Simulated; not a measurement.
# NaErTe2, a composed functional: a self-consistent calculation at fixed positions

Program: an electronic-structure code (development build), plane waves with its own PAW datasets. The cell is a known structure type with other elements put in, at an estimated volume. It was generated, and needn't be a real material.

## Input

Lengths are in Å, energies in eV and positions fractional. Keys for the starting density, mixing and convergence are left out.

```yaml
crystal:
  lattice:
    - [2.102894, 3.642317, 0.0]
    - [-2.102894, 3.642317, 0.0]
    - [0.0, -2.428208, 7.715379]
  atoms:
    - { symbol: Na, position: [0.5, 0.5, 0.5] }
    - { symbol: Er, position: [0.0, 0.0, 0.0] }
    - { symbol: Te, position: [0.26353, 0.26353, 0.79059] }
    - { symbol: Te, position: [0.73647, 0.73647, 0.20941] }
kpoints:
  mp_grid: { grid: [5, 5, 3], shift: [0.0, 0.0, 0.5] }
magnetization:
  spin_polarized: false
scf:
  occupations: { method: fermi_dirac }
  lower_state_search: standard
hamiltonian:
  pseudopotentials: { kind: paw }
  xc: { exchange: r2scan, correlation: pbe }
basis:
  ecutwfc: 500
```

## Result

- Free energy: -27577.7099 eV per cell, -6894.4275 eV per atom (its zero depends on the PAW datasets)
- Energy extrapolated to zero smearing: -27577.5306 eV per cell
- Valence electrons: 63
- k-points at the start of the run: 24
- Spin: not polarised

Electrons near each atom are the smooth valence density's integral over a sphere (radii in Å: Na 1.40, Er 1.40, Te 1.40). The spheres may overlap, only waves up to 11 Å⁻¹ are summed, and the values aren't ionic charges.

| Atom | Electrons |
|---|---|
| Na 1 | 8.17 |
| Er 2 | 20.03 |
| Te 3 | 14.31 |
| Te 4 | 14.31 |

Long-wave Fourier components of the smooth valence density, as its integral over the cell times exp(-iG·r), in electrons:

| h k l | d, Å | Re | Im |
|---|---|---|---|
| 0 0 1 | 7.715 | 19.3 | 0.00 |
| 0 0 2 | 3.858 | 3.88 | 0.00 |
| 1 0 0 | 3.598 | 7.12 | 0.00 |
| 0 1 0 | 3.598 | 7.12 | 0.00 |
| 1 1 -1 | 3.598 | 7.11 | 0.00 |
| 1 0 -1 | 3.474 | 1.81 | 0.00 |
| 0 1 -1 | 3.474 | 1.81 | 0.00 |
| 1 1 0 | 3.474 | 1.82 | 0.00 |
| 1 0 1 | 3.083 | 39.6 | 0.00 |
| 0 1 1 | 3.083 | 39.6 | 0.00 |
| 1 1 -2 | 3.083 | 39.6 | 0.00 |
| 1 0 -2 | 2.862 | 0.07 | 0.00 |
| 0 1 -2 | 2.862 | 0.07 | 0.00 |
| 1 1 1 | 2.862 | 0.07 | 0.00 |

This state isn't known to be the ground state.
